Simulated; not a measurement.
# Y2Be2O6, PBEsol: a self-consistent calculation at fixed positions

Program: an electronic-structure code (development build), plane waves with its own PAW datasets. The cell is a known structure type with other elements put in, at an estimated volume, with no exact symmetry. It was generated, and needn't be a real material.

## Input

Lengths are in Å, energies in eV and positions fractional. Keys for the starting density, mixing and convergence are left out.

```yaml
crystal:
  lattice:
    - [1.74775845, 2.96564908, 0.01724314]
    - [-3.47216162, -0.0134893, 4.02e-06]
    - [-1.305e-05, 0.06228111, 10.77471343]
  atoms:
    - { symbol: "Y", position: [0.967764, 0.015326, 0.016935] }
    - { symbol: "Y", position: [0.954705, 0.000484, 0.507706] }
    - { symbol: Be, position: [0.64512, 0.337175, 0.236955] }
    - { symbol: Be, position: [0.383996, 0.677934, 0.730402] }
    - { symbol: O, position: [0.989656, 0.998187, 0.266548] }
    - { symbol: O, position: [0.970772, 0.998802, 0.756159] }
    - { symbol: O, position: [0.687314, 0.374817, 0.068443] }
    - { symbol: O, position: [0.265528, 0.624835, 0.565027] }
    - { symbol: O, position: [0.675646, 0.355264, 0.427846] }
    - { symbol: O, position: [0.37957, 0.667892, 0.906735] }
kpoints:
  mp_grid: { grid: [6, 6, 2], shift: [0.5, 0.5, 0.0] }
magnetization:
  spin_polarized: false
scf:
  occupations: { method: fermi_dirac, width: 0.0285 }
  lower_state_search: "off"
hamiltonian:
  pseudopotentials: { kind: paw }
  xc: pbesol
basis:
  ecutwfc: 420
```

## Result

- Free energy: -11141.7068 eV per cell, -1114.1707 eV per atom (its zero depends on the PAW datasets)
- Energy extrapolated to zero smearing: -11141.6907 eV per cell
- Valence electrons: 62
- k-points at the start of the run: 36
- Spin: not polarised

Electrons near each atom are the smooth valence density's integral over a sphere (radii in Å: Y 1.40, Be 1.31, O 0.95). The spheres may overlap, only waves up to 11 Å⁻¹ are summed, and the values aren't ionic charges.

| Atom | Electrons |
|---|---|
| Y 1 | 9.56 |
| Y 2 | 9.67 |
| Be 3 | 2.00 |
| Be 4 | 2.34 |
| O 5 | 5.53 |
| O 6 | 5.50 |
| O 7 | 5.87 |
| O 8 | 5.82 |
| O 9 | 5.68 |
| O 10 | 5.61 |

Long-wave Fourier components of the smooth valence density, as its integral over the cell times exp(-iG·r), in electrons:

| h k l | d, Å | Re | Im |
|---|---|---|---|
| 0 0 1 | 10.774 | -0.95 | -0.01 |
| 0 0 2 | 5.387 | 16.2 | -0.19 |
| 0 0 3 | 3.591 | -1.52 | -1.34 |
| 1 -1 0 | 3.005 | 11.2 | 3.71 |
| 0 1 0 | 2.984 | 7.69 | -0.09 |
| 1 0 0 | 2.959 | 11.0 | 4.32 |
| 1 -1 1 | 2.899 | -6.86 | -0.32 |
| 1 -1 -1 | 2.890 | 9.87 | 0.69 |
| 0 1 1 | 2.881 | -6.57 | -0.25 |
| 0 1 -1 | 2.872 | 7.16 | 0.22 |
| 1 0 1 | 2.862 | 4.63 | 0.57 |
| 1 0 -1 | 2.845 | -9.02 | 2.13 |
| 0 0 4 | 2.693 | 12.6 | -6.28 |
| 1 -1 2 | 2.631 | -4.38 | 1.22 |

This state isn't known to be the ground state.
